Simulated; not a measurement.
# CeAs, PBE: a self-consistent calculation at fixed positions

Program: an electronic-structure code (development build), plane waves with its own PAW datasets. The cell matches entry 9008610 of the Crystallography Open Database, at 1.045 times its volume per atom.

## Input

Lengths are in Å, energies in eV and positions fractional. Keys for the starting density, mixing and convergence are left out.

```yaml
crystal:
  lattice:
    - [0.0, 3.074522, 3.074522]
    - [3.074522, 0.0, 3.074522]
    - [3.074522, 3.074522, 0.0]
  atoms:
    - { symbol: Ce, position: [0.0, 0.0, 0.0] }
    - { symbol: As, position: [0.5, 0.5, 0.5] }
kpoints:
  mp_grid: { grid: [5, 5, 5], shift: [0.0, 0.0, 0.0] }
magnetization:
  spin_polarized: false
scf:
  occupations: { method: fermi_dirac }
  lower_state_search: "off"
hamiltonian:
  pseudopotentials: { kind: paw }
  xc: pbe
basis:
  ecutwfc: 420
```

## Result

- Free energy: -11434.5784 eV per cell, -5717.2892 eV per atom (its zero depends on the PAW datasets)
- Energy extrapolated to zero smearing: -11434.4541 eV per cell
- Valence electrons: 27
- k-points at the start of the run: 10
- Spin: not polarised

Electrons near each atom are the smooth valence density's integral over a sphere (radii in Å: Ce 1.40, As 1.40). The spheres may overlap, only waves up to 11 Å⁻¹ are summed, and the values aren't ionic charges.

| Atom | Electrons |
|---|---|
| Ce 1 | 9.22 |
| As 2 | 14.12 |

Long-wave Fourier components of the smooth valence density, as its integral over the cell times exp(-iG·r), in electrons:

| h k l | d, Å | Re | Im |
|---|---|---|---|
| 0 0 1 | 3.550 | -5.38 | 0.00 |
| 0 1 0 | 3.550 | -5.38 | 0.00 |
| 1 0 0 | 3.550 | -5.38 | 0.00 |
| 1 1 1 | 3.550 | -5.38 | 0.00 |
| 0 1 1 | 3.075 | 15.0 | 0.00 |
| 1 0 1 | 3.075 | 15.0 | 0.00 |
| 1 1 0 | 3.075 | 15.0 | 0.00 |
| 0 1 -1 | 2.174 | 9.85 | 0.00 |
| 1 0 -1 | 2.174 | 9.85 | 0.00 |
| 1 1 2 | 2.174 | 9.85 | 0.00 |
| 1 -1 0 | 2.174 | 9.85 | 0.00 |
| 1 2 1 | 2.174 | 9.85 | 0.00 |
| 2 1 1 | 2.174 | 9.85 | 0.00 |
| 0 1 2 | 1.854 | -5.46 | 0.00 |

This state isn't known to be the ground state.
